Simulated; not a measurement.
# Rh6Ho2B8, LDA: a self-consistent calculation at fixed positions

Program: an electronic-structure code (development build), plane waves with its own PAW datasets. The cell is a known structure type with other elements put in, at an estimated volume. It was generated, and needn't be a real material.

## Input

Lengths are in Å, energies in eV and positions fractional. Keys for the starting density, mixing and convergence are left out.

```yaml
crystal:
  lattice:
    - [7.577576, 0.0, 0.0]
    - [-3.788788, 6.562373, 0.0]
    - [0.0, 0.0, 3.500663]
  atoms:
    - { symbol: Rh, position: [0.0734, 0.3285, 0.25] }
    - { symbol: Rh, position: [0.7449, 0.0734, 0.75] }
    - { symbol: Rh, position: [0.6715, 0.7449, 0.25] }
    - { symbol: Rh, position: [0.9266, 0.6715, 0.75] }
    - { symbol: Rh, position: [0.2551, 0.9266, 0.25] }
    - { symbol: Rh, position: [0.3285, 0.2551, 0.75] }
    - { symbol: Ho, position: [0.3333, 0.6667, 0.75] }
    - { symbol: Ho, position: [0.6666, 0.3333, 0.25] }
    - { symbol: B, position: [0.0, 0.0, 0.0] }
    - { symbol: B, position: [0.0, 0.0, 0.5] }
    - { symbol: B, position: [0.395, 0.439, 0.25] }
    - { symbol: B, position: [0.956, 0.395, 0.75] }
    - { symbol: B, position: [0.561, 0.956, 0.25] }
    - { symbol: B, position: [0.605, 0.561, 0.75] }
    - { symbol: B, position: [0.044, 0.605, 0.25] }
    - { symbol: B, position: [0.439, 0.044, 0.75] }
kpoints:
  mp_grid: { grid: [3, 3, 5], shift: [0.0, 0.0, 0.0] }
magnetization:
  spin_polarized: false
scf:
  occupations: { method: cold, width: 0.0547 }
  lower_state_search: "off"
hamiltonian:
  pseudopotentials: { kind: paw }
  xc: lda
basis:
  ecutwfc: 420
```

## Result

- Free energy: -61072.0857 eV per cell, -3817.0054 eV per atom (its zero depends on the PAW datasets)
- Energy extrapolated to zero smearing: -61072.0905 eV per cell
- Valence electrons: 168
- k-points at the start of the run: 15
- Spin: not polarised

Electrons near each atom are the smooth valence density's integral over a sphere (radii in Å: Rh 1.40, Ho 1.40, B 1.15). The spheres may overlap, only waves up to 11 Å⁻¹ are summed, and the values aren't ionic charges.

| Atom | Electrons |
|---|---|
| Rh 1 | 16.73 |
| Rh 2 | 16.74 |
| Rh 3 | 16.74 |
| Rh 4 | 16.73 |
| Rh 5 | 16.74 |
| Rh 6 | 16.74 |
| Ho 7 | 19.37 |
| Ho 8 | 19.37 |
| B 9 | 3.00 |
| B 10 | 3.00 |
| B 11 | 3.06 |
| B 12 | 3.06 |
| B 13 | 3.06 |
| B 14 | 3.06 |
| B 15 | 3.06 |
| B 16 | 3.06 |

Long-wave Fourier components of the smooth valence density, as its integral over the cell times exp(-iG·r), in electrons:

| h k l | d, Å | Re | Im |
|---|---|---|---|
| 1 0 0 | 6.562 | -5.75 | -0.01 |
| 1 -1 0 | 6.562 | -5.75 | -0.01 |
| 0 1 0 | 6.562 | -5.74 | 0.00 |
| 2 -1 0 | 3.789 | -0.79 | 0.02 |
| 1 1 0 | 3.789 | -0.79 | 0.01 |
| 1 -2 0 | 3.789 | -0.79 | 0.01 |
| 2 0 0 | 3.281 | -27.4 | -0.01 |
| 2 -2 0 | 3.281 | -27.4 | -0.01 |
| 0 2 0 | 3.281 | -27.4 | 0.00 |
| 1 0 1 | 3.089 | 10.2 | 0.01 |
| 1 0 -1 | 3.089 | -10.2 | -0.01 |
| 1 -1 1 | 3.089 | -10.2 | -0.01 |
| 1 -1 -1 | 3.089 | 10.2 | 0.01 |
| 0 1 1 | 3.089 | -10.2 | 0.00 |

This state isn't known to be the ground state.
